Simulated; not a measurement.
# K2MnSe2O6, PBE: a self-consistent calculation at fixed positions

Program: an electronic-structure code (development build), plane waves with its own PAW datasets. The cell is a crystal's, with a point defect. It was generated, and needn't be a real material.

## Input

Lengths are in Å, energies in eV and positions fractional. Keys for the starting density, mixing and convergence are left out.

```yaml
crystal:
  lattice:
    - [2.784661, 4.956846, -0.075774]
    - [-2.849406, 4.994227, 0.040577]
    - [-0.107354, -3.339544, 6.219965]
  atoms:
    - { symbol: K, position: [0.224999, 0.184661, 0.586389] }
    - { symbol: K, position: [0.793257, 0.809042, 0.404517] }
    - { symbol: Mn, position: [0.024077, 0.982135, 0.999095] }
    - { symbol: Se, position: [0.629651, 0.626748, 0.877767] }
    - { symbol: O, position: [0.420647, 0.365551, 0.130039] }
    - { symbol: O, position: [0.754386, 0.266928, 0.737031] }
    - { symbol: O, position: [0.735365, 0.749451, 0.766214] }
    - { symbol: O, position: [0.279997, 0.756934, 0.765879] }
    - { symbol: Se, position: [0.274933, 0.711524, 0.245538] }
    - { symbol: O, position: [0.712711, 0.243462, 0.216129] }
    - { symbol: O, position: [0.221114, 0.264511, 0.224775] }
kpoints:
  mp_grid: { grid: [4, 4, 3], shift: [0.0, 0.0, 0.0] }
magnetization:
  spin_polarized: false
scf:
  occupations: { method: fermi_dirac }
  lower_state_search: "off"
hamiltonian:
  pseudopotentials: { kind: paw }
  xc: pbe
basis:
  ecutwfc: 420
```

## Result

- Free energy: -21308.2910 eV per cell, -1937.1174 eV per atom (its zero depends on the PAW datasets)
- Energy extrapolated to zero smearing: -21308.1535 eV per cell
- Valence electrons: 101
- k-points at the start of the run: 26
- Spin: not polarised

Electrons near each atom are the smooth valence density's integral over a sphere (radii in Å: K 1.40, Mn 1.40, Se 1.40, O 0.95). The spheres may overlap, only waves up to 11 Å⁻¹ are summed, and the values aren't ionic charges.

| Atom | Electrons |
|---|---|
| K 1 | 7.88 |
| K 2 | 7.90 |
| Mn 3 | 14.20 |
| Se 4 | 16.87 |
| O 5 | 5.86 |
| O 6 | 5.63 |
| O 7 | 5.76 |
| O 8 | 5.78 |
| Se 9 | 15.74 |
| O 10 | 5.71 |
| O 11 | 5.40 |

Long-wave Fourier components of the smooth valence density, as its integral over the cell times exp(-iG·r), in electrons:

| h k l | d, Å | Re | Im |
|---|---|---|---|
| 0 0 1 | 6.204 | 17.9 | -3.05 |
| 1 1 -1 | 4.816 | 1.07 | 2.19 |
| 0 1 0 | 4.803 | 1.30 | 14.9 |
| 1 0 0 | 4.668 | -1.86 | -2.84 |
| 1 0 -1 | 4.388 | 19.9 | 5.33 |
| 1 1 0 | 4.374 | 19.9 | -8.38 |
| 0 1 -1 | 4.298 | 4.52 | 6.11 |
| 0 1 1 | 3.440 | -5.59 | 4.26 |
| 1 1 -2 | 3.411 | -19.2 | 2.40 |
| 1 0 1 | 3.300 | -17.3 | 0.43 |
| 0 0 2 | 3.102 | -17.7 | 3.96 |
| 1 0 -2 | 3.016 | 32.1 | 7.87 |
| 1 1 1 | 2.970 | 34.4 | -12.3 |
| 0 1 -2 | 2.925 | 38.1 | -1.07 |

This state isn't known to be the ground state.
